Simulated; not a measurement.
# Li20Ca10, PBE: a self-consistent calculation at fixed positions

Program: an electronic-structure code (development build), plane waves with its own PAW datasets. The cell is a slab in vacuum. It was generated, and needn't be a real material.

## Input

Lengths are in Å, energies in eV and positions fractional. Keys for the starting density, mixing and convergence are left out.

```yaml
crystal:
  lattice:
    - [6.401167, 0.0, 0.0]
    - [-0.106029, 6.224728, 0.0]
    - [0.0, 0.0, 30.133144]
  atoms:
    - { symbol: Li, position: [0.540793, 0.355458, 0.102388] }
    - { symbol: Li, position: [0.012999, 0.838092, 0.246967] }
    - { symbol: Li, position: [0.456677, 0.288553, 0.393697] }
    - { symbol: Li, position: [0.916934, 0.862641, 0.534408] }
    - { symbol: Li, position: [0.487008, 0.372716, 0.695134] }
    - { symbol: Li, position: [0.310142, 0.56469, 0.023607] }
    - { symbol: Li, position: [0.766816, 0.122674, 0.156075] }
    - { symbol: Li, position: [0.302017, 0.581735, 0.329203] }
    - { symbol: Li, position: [0.750674, 0.132482, 0.456023] }
    - { symbol: Li, position: [0.240716, 0.627776, 0.604283] }
    - { symbol: Li, position: [0.259893, 0.086758, 0.025702] }
    - { symbol: Li, position: [0.748151, 0.587307, 0.175136] }
    - { symbol: Li, position: [0.271554, 0.121646, 0.31833] }
    - { symbol: Li, position: [0.738071, 0.599476, 0.455431] }
    - { symbol: Li, position: [0.175373, 0.101297, 0.621056] }
    - { symbol: Li, position: [0.106789, 0.293276, 0.099132] }
    - { symbol: Li, position: [0.571083, 0.835225, 0.246824] }
    - { symbol: Li, position: [0.955981, 0.346911, 0.396256] }
    - { symbol: Li, position: [0.495955, 0.908134, 0.530622] }
    - { symbol: Li, position: [0.99227, 0.419107, 0.683041] }
    - { symbol: Ca, position: [0.766566, 0.812151, 0.054629] }
    - { symbol: Ca, position: [0.255832, 0.260677, 0.213682] }
    - { symbol: Ca, position: [0.802404, 0.910604, 0.354124] }
    - { symbol: Ca, position: [0.196093, 0.332856, 0.506506] }
    - { symbol: Ca, position: [0.703866, 0.81404, 0.65924] }
    - { symbol: Ca, position: [0.231304, 0.783143, 0.119318] }
    - { symbol: Ca, position: [0.763845, 0.389323, 0.26492] }
    - { symbol: Ca, position: [0.261068, 0.821902, 0.427665] }
    - { symbol: Ca, position: [0.707067, 0.364423, 0.576542] }
    - { symbol: Ca, position: [0.272916, 0.872207, 0.711552] }
kpoints:
  mp_grid: { grid: [3, 3, 1], shift: [0.5, 0.0, 0.0] }
magnetization:
  spin_polarized: false
scf:
  occupations: { method: fermi_dirac }
  lower_state_search: "off"
hamiltonian:
  pseudopotentials: { kind: paw }
  xc: pbe
basis:
  ecutwfc: 420
```

## Result

- Free energy: -22257.7941 eV per cell, -741.9265 eV per atom (its zero depends on the PAW datasets)
- Energy extrapolated to zero smearing: -22257.3748 eV per cell
- Valence electrons: 160
- k-points at the start of the run: 5
- Spin: not polarised

Electrons near each atom are the smooth valence density's integral over a sphere (radii in Å: Li 1.40, Ca 1.40). The spheres may overlap, only waves up to 11 Å⁻¹ are summed, and the values aren't ionic charges.

| Atom | Electrons |
|---|---|
| Li 1 | 2.49 |
| Li 2 | 2.48 |
| Li 3 | 2.50 |
| Li 4 | 2.44 |
| Li 5 | 2.43 |
| Li 6 | 2.42 |
| Li 7 | 2.45 |
| Li 8 | 2.42 |
| Li 9 | 2.53 |
| Li 10 | 2.44 |
| Li 11 | 2.40 |
| Li 12 | 2.49 |
| Li 13 | 2.48 |
| Li 14 | 2.46 |
| Li 15 | 2.44 |
| Li 16 | 2.51 |
| Li 17 | 2.47 |
| Li 18 | 2.51 |
| Li 19 | 2.46 |
| Li 20 | 2.43 |
| Ca 21 | 8.28 |
| Ca 22 | 8.31 |
| Ca 23 | 8.31 |
| Ca 24 | 8.30 |
| Ca 25 | 8.34 |
| Ca 26 | 8.32 |
| Ca 27 | 8.34 |
| Ca 28 | 8.31 |
| Ca 29 | 8.29 |
| Ca 30 | 8.34 |

Long-wave Fourier components of the smooth valence density, as its integral over the cell times exp(-iG·r), in electrons:

| h k l | d, Å | Re | Im |
|---|---|---|---|
| 0 0 1 | 30.133 | -35.3 | -34.4 |
| 0 0 2 | 15.067 | -0.41 | -34.6 |
| 0 0 3 | 10.044 | 12.0 | -12.0 |
| 0 0 4 | 7.533 | -0.90 | 2.96 |
| 1 0 0 | 6.400 | -0.08 | -3.80 |
| 1 0 1 | 6.261 | 1.26 | -8.49 |
| 1 0 -1 | 6.261 | -1.94 | 2.32 |
| 0 1 0 | 6.225 | 5.07 | 8.38 |
| 0 1 1 | 6.096 | -6.35 | 8.11 |
| 0 1 -1 | 6.096 | 8.41 | 5.78 |
| 0 0 5 | 6.027 | -11.1 | -14.7 |
| 1 0 2 | 5.891 | 0.97 | 1.11 |
| 1 0 -2 | 5.891 | 2.92 | -5.14 |
| 0 1 2 | 5.753 | 2.26 | 6.43 |

This state isn't known to be the ground state.
